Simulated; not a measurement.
# Ba3MgZr2O9, r2SCAN: a self-consistent calculation at fixed positions

Program: an electronic-structure code (development build), plane waves with its own PAW datasets. The cell is a known structure type with other elements put in, then strained and with its atoms displaced. It was generated, and needn't be a real material.

## Input

Lengths are in Å, energies in eV and positions fractional. Keys for the starting density, mixing and convergence are left out.

```yaml
crystal:
  lattice:
    - [5.826216, 0.045177, 0.07004]
    - [-2.873984, 5.104287, 0.062507]
    - [0.085953, 0.1382, 7.334364]
  atoms:
    - { symbol: Ba, position: [0.35754, 0.671124, 0.689765] }
    - { symbol: Ba, position: [0.68974, 0.361382, 0.317141] }
    - { symbol: Ba, position: [0.957164, 0.946766, 0.019589] }
    - { symbol: Mg, position: [0.006856, 0.034644, 0.520298] }
    - { symbol: Zr, position: [0.362198, 0.697204, 0.162519] }
    - { symbol: Zr, position: [0.653602, 0.31147, 0.827813] }
    - { symbol: O, position: [0.56497, 0.030444, 0.982823] }
    - { symbol: O, position: [0.010331, 0.461962, 0.987775] }
    - { symbol: O, position: [0.488596, 0.481736, 3.5e-05] }
    - { symbol: O, position: [0.176307, 0.348959, 0.314579] }
    - { symbol: O, position: [0.639303, 0.850667, 0.321715] }
    - { symbol: O, position: [0.173058, 0.845208, 0.373584] }
    - { symbol: O, position: [0.367255, 0.168366, 0.679998] }
    - { symbol: O, position: [0.876714, 0.704435, 0.626708] }
    - { symbol: O, position: [0.846962, 0.176991, 0.665426] }
kpoints:
  mp_grid: { grid: [4, 4, 3], shift: [0.5, 0.5, 0.0] }
magnetization:
  spin_polarized: false
scf:
  occupations: { method: fermi_dirac }
  lower_state_search: "off"
hamiltonian:
  pseudopotentials: { kind: paw }
  xc: r2scan
basis:
  ecutwfc: 500
```

## Result

- Free energy: -33345.8465 eV per cell, -2223.0564 eV per atom (its zero depends on the PAW datasets)
- Energy extrapolated to zero smearing: -33345.6866 eV per cell
- Valence electrons: 118
- k-points at the start of the run: 24
- Spin: not polarised

Electrons near each atom are the smooth valence density's integral over a sphere (radii in Å: Ba 1.40, Mg 1.40, Zr 1.40, O 0.95). The spheres may overlap, only waves up to 11 Å⁻¹ are summed, and the values aren't ionic charges.

| Atom | Electrons |
|---|---|
| Ba 1 | 7.37 |
| Ba 2 | 7.36 |
| Ba 3 | 7.40 |
| Mg 4 | 10.05 |
| Zr 5 | 10.58 |
| Zr 6 | 11.09 |
| O 7 | 5.90 |
| O 8 | 5.67 |
| O 9 | 5.76 |
| O 10 | 5.64 |
| O 11 | 5.76 |
| O 12 | 5.54 |
| O 13 | 5.77 |
| O 14 | 5.58 |
| O 15 | 5.73 |

Long-wave Fourier components of the smooth valence density, as its integral over the cell times exp(-iG·r), in electrons:

| h k l | d, Å | Re | Im |
|---|---|---|---|
| 0 0 1 | 7.329 | 1.72 | 1.46 |
| 0 1 0 | 5.124 | 2.19 | -1.88 |
| 1 0 0 | 5.096 | -2.67 | 3.06 |
| 1 -1 0 | 5.032 | -2.26 | 4.35 |
| 0 1 1 | 4.275 | 1.12 | 0.80 |
| 1 0 1 | 4.263 | -23.2 | 3.39 |
| 1 -1 1 | 4.152 | 1.04 | 2.28 |
| 1 -1 -1 | 4.145 | -22.2 | 4.79 |
| 0 1 -1 | 4.127 | -24.7 | -3.56 |
| 1 0 -1 | 4.109 | -5.05 | 2.26 |
| 0 0 2 | 3.664 | 0.69 | -2.09 |
| 0 1 2 | 3.035 | 15.5 | -0.54 |
| 1 0 2 | 3.032 | 8.70 | -1.66 |
| 1 1 0 | 2.966 | 15.0 | 2.64 |

This state isn't known to be the ground state.
